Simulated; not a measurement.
# CsCrP2S7, r2SCAN: a self-consistent calculation at fixed positions

Program: an electronic-structure code (development build), plane waves with its own PAW datasets. The cell matches entry 2228057 of the Crystallography Open Database, at 0.987 times its volume per atom.

## Input

Lengths are in Å, energies in eV and positions fractional. Keys for the starting density, mixing and convergence are left out.

```yaml
crystal:
  lattice:
    - [4.273923, 4.751452, 0.0]
    - [4.273923, -4.751452, 0.0]
    - [0.885485, 0.0, -6.661261]
  atoms:
    - { symbol: Cs, position: [0.89716, 0.10284, 0.0] }
    - { symbol: Cr, position: [0.48837, 0.51163, 0.5] }
    - { symbol: P, position: [0.94007, 0.66113, 0.5753] }
    - { symbol: P, position: [0.33887, 0.05993, 0.4247] }
    - { symbol: S, position: [0.67587, 0.64289, 0.7663] }
    - { symbol: S, position: [0.35711, 0.32413, 0.2337] }
    - { symbol: S, position: [0.84387, 0.52393, 0.3352] }
    - { symbol: S, position: [0.47607, 0.15613, 0.6648] }
    - { symbol: S, position: [0.17438, 0.54942, 0.7166] }
    - { symbol: S, position: [0.45058, 0.82562, 0.2834] }
    - { symbol: S, position: [0.0073, 0.9927, 0.5] }
kpoints:
  mp_grid: { grid: [3, 3, 3], shift: [0.0, 0.0, 0.0] }
magnetization:
  spin_polarized: false
scf:
  occupations: { method: fermi_dirac }
  lower_state_search: "off"
hamiltonian:
  pseudopotentials: { kind: paw }
  xc: r2scan
basis:
  ecutwfc: 500
```

## Result

- Free energy: -16933.6751 eV per cell, -1539.4250 eV per atom (its zero depends on the PAW datasets)
- Energy extrapolated to zero smearing: -16933.5342 eV per cell
- Valence electrons: 75
- k-points at the start of the run: 10
- Spin: not polarised

Electrons near each atom are the smooth valence density's integral over a sphere (radii in Å: Cs 1.40, Cr 1.40, P 1.39, S 1.32). The spheres may overlap, only waves up to 11 Å⁻¹ are summed, and the values aren't ionic charges.

| Atom | Electrons |
|---|---|
| Cs 1 | 6.69 |
| Cr 2 | 13.40 |
| P 3 | 5.67 |
| P 4 | 5.67 |
| S 5 | 5.50 |
| S 6 | 5.50 |
| S 7 | 5.48 |
| S 8 | 5.48 |
| S 9 | 5.51 |
| S 10 | 5.51 |
| S 11 | 5.53 |

Long-wave Fourier components of the smooth valence density, as its integral over the cell times exp(-iG·r), in electrons:

| h k l | d, Å | Re | Im |
|---|---|---|---|
| 0 0 1 | 6.661 | -24.1 | 0.00 |
| 0 1 0 | 6.324 | -10.6 | 0.92 |
| 1 0 0 | 6.324 | -10.6 | -0.92 |
| 0 1 1 | 4.830 | 8.78 | -8.45 |
| 1 0 1 | 4.830 | 8.78 | 8.45 |
| 1 -1 0 | 4.752 | 14.7 | -3.02 |
| 0 1 -1 | 4.377 | 13.8 | -2.06 |
| 1 0 -1 | 4.377 | 13.8 | 2.06 |
| 1 1 0 | 4.237 | 5.38 | 0.00 |
| 1 -1 1 | 3.868 | -8.81 | 9.53 |
| 1 -1 -1 | 3.868 | -8.81 | 9.53 |
| 1 1 1 | 3.809 | -10.2 | 0.00 |
| 1 1 -1 | 3.379 | 0.86 | 0.00 |
| 0 0 2 | 3.331 | 4.25 | 0.00 |

This state isn't known to be the ground state.
